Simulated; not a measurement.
# Sn3Rh4, a composed functional: a self-consistent calculation at fixed positions

Program: an electronic-structure code (development build), plane waves with its own PAW datasets. The system is an isolated atom, molecule or cluster in a periodic box.

## Input

Lengths are in Å, energies in eV and positions fractional. Keys for the starting density, mixing and convergence are left out.

```yaml
crystal:
  lattice:
    - [13.574065, 0.0, 0.0]
    - [0.0, 13.574065, 0.0]
    - [0.0, 0.0, 13.574065]
  atoms:
    - { symbol: Sn, position: [0.359737494, 0.352370522, 0.428503258] }
    - { symbol: Rh, position: [0.555236687, 0.352370522, 0.382661444], spin: 1 }
    - { symbol: Sn, position: [0.359737494, 0.647629478, 0.428503258] }
    - { symbol: Rh, position: [0.555236687, 0.647629478, 0.382661444], spin: 1 }
    - { symbol: Sn, position: [0.5, 0.5, 0.5] }
    - { symbol: Rh, position: [0.55118126, 0.5, 0.685767861], spin: 1 }
    - { symbol: Rh, position: [0.304500807, 0.5, 0.545841815], spin: 1 }
kpoints:
  mp_grid: { grid: [1, 1, 1], shift: [0.0, 0.0, 0.0] }
magnetization:
  spin_polarized: true
scf:
  occupations: { method: cold, width: 0.1835 }
hamiltonian:
  pseudopotentials: { kind: paw }
  xc: { exchange: r2scan, correlation: pbesol }
basis:
  ecutwfc: 500
```

## Result

- Free energy: -43821.4125 eV per cell, -6260.2018 eV per atom (its zero depends on the PAW datasets)
- Energy extrapolated to zero smearing: -43821.4125 eV per cell
- Valence electrons: 110
- k-points at the start of the run: 1 (the crystal's symmetry wasn't imposed)
- Spin: collinear
- Total spin moment of the cell: about 4.0 μB

Electrons near each atom are the smooth valence density's integral over a sphere (radii in Å: Sn 1.40, Rh 1.40). The spheres may overlap, only waves up to 11 Å⁻¹ are summed, and the values aren't ionic charges. The spin moments are the program's own, from other spheres that don't overlap.

| Atom | Electrons | Spin moment, μB |
|---|---|---|
| Sn 1 | 12.13 | 0.00 |
| Rh 2 | 15.95 | 0.91 |
| Sn 3 | 12.13 | 0.00 |
| Rh 4 | 15.95 | 0.91 |
| Sn 5 | 12.34 | -0.02 |
| Rh 6 | 15.85 | 1.22 |
| Rh 7 | 16.10 | 0.09 |

Long-wave Fourier components of the smooth valence density, as its integral over the cell times exp(-iG·r), in electrons:

| h k l | d, Å | Re | Im |
|---|---|---|---|
| 0 0 1 | 13.574 | -85.0 | -14.1 |
| 0 1 0 | 13.574 | -82.8 | 0.00 |
| 1 0 0 | 13.574 | -83.3 | -20.2 |
| 0 1 1 | 9.598 | 63.7 | 0.43 |
| 0 1 -1 | 9.598 | 63.7 | -0.43 |
| 1 0 1 | 9.598 | 60.1 | 34.7 |
| 1 0 -1 | 9.598 | 63.9 | 10.7 |
| 1 1 0 | 9.598 | 62.2 | 15.7 |
| 1 -1 0 | 9.598 | 62.2 | 15.7 |
| 1 1 1 | 7.837 | -44.6 | -19.0 |
| 1 1 -1 | 7.837 | -46.9 | -17.2 |
| 1 -1 1 | 7.837 | -44.6 | -19.0 |
| 1 -1 -1 | 7.837 | -46.9 | -17.2 |
| 0 0 2 | 6.787 | 33.3 | 30.4 |

A later search on this cell and these settings reached a state 4.6 meV per atom lower, so the state above isn't the ground state.
